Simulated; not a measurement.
# Sm2Tm4Sb4, PBE: a self-consistent calculation at fixed positions

Program: an electronic-structure code (development build), plane waves with its own PAW datasets. The cell is a known structure type with other elements put in, at an estimated volume. It was generated, and needn't be a real material.

## Input

Lengths are in Å, energies in eV and positions fractional. Keys for the starting density, mixing and convergence are left out.

```yaml
crystal:
  lattice:
    - [4.94594673, 0.0, 8.13642168]
    - [-2.47297387, 4.28331944, 0.0]
    - [4.94594673, 0.0, -8.13642168]
  atoms:
    - { symbol: Sm, position: [0.0, 0.0, 0.0] }
    - { symbol: Sm, position: [0.5, 0.0, 0.5] }
    - { symbol: Tm, position: [0.47665, 0.6667, 0.85665] }
    - { symbol: Tm, position: [0.97665, 0.6667, 0.35665] }
    - { symbol: Tm, position: [0.02335, 0.3333, 0.64335] }
    - { symbol: Tm, position: [0.52335, 0.3333, 0.14335] }
    - { symbol: Sb, position: [0.29665, 0.6667, 0.03665] }
    - { symbol: Sb, position: [0.79665, 0.6667, 0.53665] }
    - { symbol: Sb, position: [0.20335, 0.3333, 0.46335] }
    - { symbol: Sb, position: [0.70335, 0.3333, 0.96335] }
kpoints:
  mp_grid: { grid: [3, 4, 3], shift: [0.0, 0.5, 0.0] }
magnetization:
  spin_polarized: true
scf:
  occupations: { method: gaussian, width: 0.1913 }
hamiltonian:
  pseudopotentials: { kind: paw }
  xc: pbe
basis:
  ecutwfc: 420
```

## Result

- Free energy: -94081.7214 eV per cell, -9408.1721 eV per atom (its zero depends on the PAW datasets)
- Energy extrapolated to zero smearing: -94081.2546 eV per cell
- Valence electrons: 184
- k-points at the start of the run: 18
- Spin: collinear
- Total spin moment of the cell: about -7.7 μB

Electrons near each atom are the smooth valence density's integral over a sphere (radii in Å: Sm 1.40, Tm 1.40, Sb 1.40). The spheres may overlap, only waves up to 11 Å⁻¹ are summed, and the values aren't ionic charges. The spin moments are the program's own, from other spheres that don't overlap.

| Atom | Electrons | Spin moment, μB |
|---|---|---|
| Sm 1 | 13.65 | -5.89 |
| Sm 2 | 13.65 | -5.89 |
| Tm 3 | 20.90 | 1.22 |
| Tm 4 | 20.90 | 1.22 |
| Tm 5 | 20.90 | 1.22 |
| Tm 6 | 20.90 | 1.22 |
| Sb 7 | 13.30 | 0.03 |
| Sb 8 | 13.30 | 0.03 |
| Sb 9 | 13.30 | 0.03 |
| Sb 10 | 13.30 | 0.03 |

Long-wave Fourier components of the smooth valence density, as its integral over the cell times exp(-iG·r), in electrons:

| h k l | d, Å | Re | Im |
|---|---|---|---|
| 1 0 -1 | 8.136 | -37.4 | 0.00 |
| 0 1 0 | 4.283 | -37.1 | 0.00 |
| 1 -1 1 | 4.283 | -37.1 | 0.00 |
| 1 0 1 | 4.283 | -37.1 | 0.00 |
| 2 0 -2 | 4.068 | -17.3 | 0.00 |
| 1 1 -1 | 3.790 | 43.1 | 0.00 |
| 1 -1 -1 | 3.790 | 53.3 | 0.00 |
| 0 1 -2 | 3.790 | 53.4 | 0.00 |
| 2 -1 0 | 3.790 | 43.1 | 0.00 |
| 0 0 2 | 3.790 | 43.1 | 0.00 |
| 2 0 0 | 3.790 | 53.3 | 0.00 |
| 2 1 -2 | 2.950 | 82.8 | 0.00 |
| 2 -1 -2 | 2.950 | -17.5 | 0.00 |
| 1 1 -3 | 2.950 | -17.5 | 0.00 |

This state isn't known to be the ground state. An open f shell has many self-consistent states, and a run often ends in a higher one.
